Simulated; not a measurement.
# Ge2Zn2Na4, PBE0: a self-consistent calculation at fixed positions

Program: an electronic-structure code (development build), plane waves with its own PAW datasets. The cell matches entry 2212047 of the Crystallography Open Database, at 0.994 times its volume per atom.

## Input

Lengths are in Å, energies in eV and positions fractional. Keys for the starting density, mixing and convergence are left out.

```yaml
crystal:
  lattice:
    - [4.587515, 3.702971, 0.0]
    - [4.587515, -3.702971, 0.0]
    - [0.0, 0.0, -5.489927]
  atoms:
    - { symbol: Ge, position: [0.76858, 0.23142, 0.75] }
    - { symbol: Ge, position: [0.23142, 0.76858, 0.25] }
    - { symbol: Zn, position: [0.5, 0.5, 0.0] }
    - { symbol: Zn, position: [0.5, 0.5, 0.5] }
    - { symbol: Na, position: [0.31534, 0.03424, 0.75] }
    - { symbol: Na, position: [0.68466, 0.96576, 0.25] }
    - { symbol: Na, position: [0.03424, 0.31534, 0.25] }
    - { symbol: Na, position: [0.96576, 0.68466, 0.75] }
kpoints:
  mp_grid: { grid: [2, 2, 3], shift: [0, 0, 0] }
magnetization:
  spin_polarized: false
scf:
  occupations: { method: fermi_dirac }
hamiltonian:
  pseudopotentials: { kind: paw }
  xc: pbe0
basis:
  ecutwfc: 420
```

## Result

The hybrid ran on the mesh above. Its free energy and density were then corrected to a 3×3×4 mesh, by adding the change that a PBE run showed between the two meshes.

- Free energy: -21177.6330 eV per cell, -2647.2041 eV per atom (its zero depends on the PAW datasets)
- Valence electrons: 88
- k-points at the start of the run: 6
- Spin: not polarised

Electrons near each atom are the smooth valence density's integral over a sphere (radii in Å: Ge 1.40, Zn 1.40, Na 1.40). The spheres may overlap, only waves up to 11 Å⁻¹ are summed, and the values aren't ionic charges.

| Atom | Electrons |
|---|---|
| Ge 1 | 12.94 |
| Ge 2 | 12.94 |
| Zn 3 | 11.28 |
| Zn 4 | 11.28 |
| Na 5 | 8.25 |
| Na 6 | 8.25 |
| Na 7 | 8.25 |
| Na 8 | 8.25 |

Long-wave Fourier components of the smooth valence density, as its integral over the cell times exp(-iG·r), in electrons:

| h k l | d, Å | Re | Im |
|---|---|---|---|
| 0 1 0 | 5.763 | -9.19 | 0.00 |
| 1 0 0 | 5.763 | -9.19 | 0.00 |
| 1 1 0 | 4.588 | 26.0 | 0.00 |
| 0 1 1 | 3.975 | 12.0 | 0.00 |
| 0 1 -1 | 3.975 | -12.0 | 0.00 |
| 1 0 1 | 3.975 | -12.0 | 0.00 |
| 1 0 -1 | 3.975 | 12.0 | 0.00 |
| 1 -1 0 | 3.703 | -8.21 | 0.00 |
| 1 -1 1 | 3.070 | 21.9 | 0.00 |
| 1 -1 -1 | 3.070 | -21.9 | 0.00 |
| 0 2 0 | 2.881 | 1.20 | 0.00 |
| 2 0 0 | 2.881 | 1.20 | 0.00 |
| 1 2 0 | 2.827 | -30.4 | 0.00 |
| 2 1 0 | 2.827 | -30.4 | 0.00 |

This state isn't known to be the ground state.
